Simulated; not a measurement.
# AlS2Li, Hartree-Fock: a self-consistent calculation at fixed positions

Program: an electronic-structure code (development build), plane waves with its own PAW datasets. The cell is a known structure type with other elements put in, at an estimated volume. It was generated, and needn't be a real material.

## Input

Lengths are in Å, energies in eV and positions fractional. Keys for the starting density, mixing and convergence are left out.

```yaml
crystal:
  lattice:
    - [1.757295, 3.04372, 0.0]
    - [-1.757295, 3.04372, 0.0]
    - [0.0, 0.0, 6.122058]
  atoms:
    - { symbol: Al, position: [0.0, 0.0, 0.0] }
    - { symbol: S, position: [0.3333, 0.3334, 0.2247] }
    - { symbol: S, position: [0.6667, 0.6666, 0.7753] }
    - { symbol: Li, position: [0.0, 0.0, 0.5] }
kpoints:
  mp_grid: { grid: [4, 4, 2], shift: [0, 0, 0] }
magnetization:
  spin_polarized: false
scf:
  occupations: { method: gaussian, width: 0.2388 }
hamiltonian:
  pseudopotentials: { kind: paw }
  xc: hf
basis:
  ecutwfc: 420
```

## Result

The hybrid ran on the mesh above. Its free energy and density were then corrected to a 6×6×3 mesh, by adding the change that a PBE run showed between the two meshes.

- Free energy: -2511.0070 eV per cell, -627.7517 eV per atom (its zero depends on the PAW datasets)
- Valence electrons: 18
- k-points at the start of the run: 14
- Spin: not polarised

Electrons near each atom are the smooth valence density's integral over a sphere (radii in Å: Al 1.40, S 1.32, Li 1.40). The spheres may overlap, only waves up to 11 Å⁻¹ are summed, and the values aren't ionic charges.

| Atom | Electrons |
|---|---|
| Al 1 | 2.12 |
| S 2 | 5.55 |
| S 3 | 5.55 |
| Li 4 | 2.64 |

Long-wave Fourier components of the smooth valence density, as the integral over the cell of the density times exp(-iG·r), in electrons:

| h k l | d, Å | Re | Im |
|---|---|---|---|
| 0 0 1 | 6.122 | 0.99 | 0.00 |
| 0 0 2 | 3.061 | -3.03 | 0.00 |
| 0 1 0 | 3.044 | -0.50 | 0.00 |
| 1 1 0 | 3.044 | -0.50 | 0.00 |
| 1 0 0 | 3.044 | -0.50 | 0.00 |
| 0 1 1 | 2.725 | -5.74 | 0.00 |
| 0 1 -1 | 2.725 | 1.97 | 0.00 |
| 1 1 1 | 2.725 | 1.97 | 0.00 |
| 1 1 -1 | 2.725 | -5.74 | 0.00 |
| 1 0 1 | 2.725 | -5.74 | 0.00 |
| 1 0 -1 | 2.725 | 1.97 | 0.00 |
| 0 1 2 | 2.158 | 1.79 | 0.00 |
| 0 1 -2 | 2.158 | 3.12 | 0.00 |
| 1 0 2 | 2.158 | 1.79 | 0.00 |

This state isn't known to be the ground state.
